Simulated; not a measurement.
# CsFe2Sb2, r2SCAN: a self-consistent calculation at fixed positions

Program: an electronic-structure code (development build), plane waves with its own PAW datasets. The cell is disordered. It was generated, and needn't be a real material.

## Input

Lengths are in Å, energies in eV and positions fractional. Keys for the starting density, mixing and convergence are left out.

```yaml
crystal:
  lattice:
    - [5.502375, 0.375645, -0.749008]
    - [-0.922085, 5.227716, -0.387594]
    - [0.260444, 0.953247, 4.627202]
  atoms:
    - { symbol: Cs, position: [0.424563, 0.597188, 0.038624] }
    - { symbol: Fe, position: [0.91383, 0.009701, 0.943429] }
    - { symbol: Fe, position: [0.929883, 0.468283, 0.624367] }
    - { symbol: Sb, position: [0.137786, 0.941279, 0.469035] }
    - { symbol: Sb, position: [0.66187, 0.082315, 0.400398] }
kpoints:
  mp_grid: { grid: [3, 4, 4], shift: [0.5, 0.0, 0.0] }
magnetization:
  spin_polarized: false
scf:
  occupations: { method: methfessel_paxton, width: 0.0406 }
  lower_state_search: "off"
hamiltonian:
  pseudopotentials: { kind: paw }
  xc: r2scan
basis:
  ecutwfc: 500
```

## Result

- Free energy: -27649.9066 eV per cell, -5529.9813 eV per atom (its zero depends on the PAW datasets)
- Energy extrapolated to zero smearing: -27649.9062 eV per cell
- Valence electrons: 71
- k-points at the start of the run: 26
- Spin: not polarised

Electrons near each atom are the smooth valence density's integral over a sphere (radii in Å: Cs 1.40, Fe 1.40, Sb 1.40). The spheres may overlap, only waves up to 11 Å⁻¹ are summed, and the values aren't ionic charges.

| Atom | Electrons |
|---|---|
| Cs 1 | 6.74 |
| Fe 2 | 15.36 |
| Fe 3 | 15.18 |
| Sb 4 | 13.19 |
| Sb 5 | 13.17 |

Long-wave Fourier components of the smooth valence density, as its integral over the cell times exp(-iG·r), in electrons:

| h k l | d, Å | Re | Im |
|---|---|---|---|
| 1 0 0 | 5.533 | 21.2 | 11.8 |
| 0 1 0 | 5.265 | 17.5 | -1.89 |
| 0 0 1 | 4.692 | -12.5 | 4.03 |
| 1 -1 0 | 3.995 | -5.74 | 3.35 |
| 0 1 1 | 3.716 | 1.02 | -6.72 |
| 1 0 -1 | 3.676 | -0.82 | -13.5 |
| 1 1 0 | 3.656 | 13.9 | 3.09 |
| 1 0 1 | 3.489 | -6.30 | 15.3 |
| 0 1 -1 | 3.323 | 1.02 | 13.4 |
| 1 -1 -1 | 3.245 | 21.4 | 17.2 |
| 1 1 1 | 2.945 | 18.5 | 1.45 |
| 1 -1 1 | 2.872 | 22.0 | 13.9 |
| 1 1 -1 | 2.826 | 4.01 | 10.8 |
| 2 0 0 | 2.766 | 8.35 | 4.29 |

This state isn't known to be the ground state.
